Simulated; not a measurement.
# Er2S4Rb2, a composed functional: a self-consistent calculation at fixed positions

Program: an electronic-structure code (development build), plane waves with its own PAW datasets. The cell is strained, with displaced atoms. It was generated, and needn't be a real material.

## Input

Lengths are in Å, energies in eV and positions fractional. Keys for the starting density, mixing and convergence are left out.

```yaml
crystal:
  lattice:
    - [5.994808, 3.500266, -0.109758]
    - [-2.002866, 3.508229, 0.031726]
    - [-0.131254, -2.345435, 7.656328]
  atoms:
    - { symbol: Er, position: [0.25398, 0.750065, 0.509695] }
    - { symbol: Er, position: [0.757238, 0.309625, 0.545048] }
    - { symbol: S, position: [0.089019, 0.356818, 0.674338] }
    - { symbol: S, position: [0.600545, 0.84099, 0.657012] }
    - { symbol: S, position: [0.396573, 0.151499, 0.294503] }
    - { symbol: S, position: [0.874906, 0.605988, 0.309147] }
    - { symbol: Rb, position: [0.016479, 0.027255, 0.018884] }
    - { symbol: Rb, position: [0.500361, 0.556254, 0.993374] }
kpoints:
  mp_grid: { grid: [3, 5, 3], shift: [0.5, 0.0, 0.0] }
magnetization:
  spin_polarized: false
scf:
  occupations: { method: methfessel_paxton, width: 0.0689 }
  lower_state_search: "off"
hamiltonian:
  pseudopotentials: { kind: paw }
  xc:
    exchange: { pbe: { weight: 1.0, kappa: 1.232, mu: 0.2375 } }
    correlation: pbesol
basis:
  ecutwfc: 420
```

## Result

- Free energy: -34498.1953 eV per cell, -4312.2744 eV per atom (its zero depends on the PAW datasets)
- Energy extrapolated to zero smearing: -34498.1930 eV per cell
- Valence electrons: 86
- k-points at the start of the run: 23
- Spin: not polarised

Electrons near each atom are the smooth valence density's integral over a sphere (radii in Å: Er 1.40, S 1.32, Rb 1.40). The spheres may overlap, only waves up to 11 Å⁻¹ are summed, and the values aren't ionic charges.

| Atom | Electrons |
|---|---|
| Er 1 | 20.01 |
| Er 2 | 20.23 |
| S 3 | 5.53 |
| S 4 | 5.58 |
| S 5 | 5.31 |
| S 6 | 5.30 |
| Rb 7 | 7.50 |
| Rb 8 | 7.49 |

Long-wave Fourier components of the smooth valence density, as its integral over the cell times exp(-iG·r), in electrons:

| h k l | d, Å | Re | Im |
|---|---|---|---|
| 0 0 1 | 7.650 | -33.3 | 5.25 |
| 1 0 0 | 6.829 | 0.12 | 0.10 |
| 1 0 -1 | 5.622 | 3.60 | -0.89 |
| 1 0 1 | 4.693 | -4.07 | -0.68 |
| 0 1 0 | 3.921 | -7.01 | 1.59 |
| 0 1 -1 | 3.890 | 4.25 | 1.12 |
| 0 0 2 | 3.825 | 31.2 | -13.8 |
| 1 0 -2 | 3.627 | -6.46 | -1.08 |
| 1 1 -1 | 3.467 | -19.3 | -0.73 |
| 1 -1 0 | 3.451 | -21.6 | -2.62 |
| 2 0 0 | 3.415 | -18.2 | 1.52 |
| 1 1 0 | 3.351 | 26.4 | -11.4 |
| 2 0 -1 | 3.350 | 27.7 | 2.21 |
| 1 -1 1 | 3.300 | 28.5 | -0.12 |

This state isn't known to be the ground state.
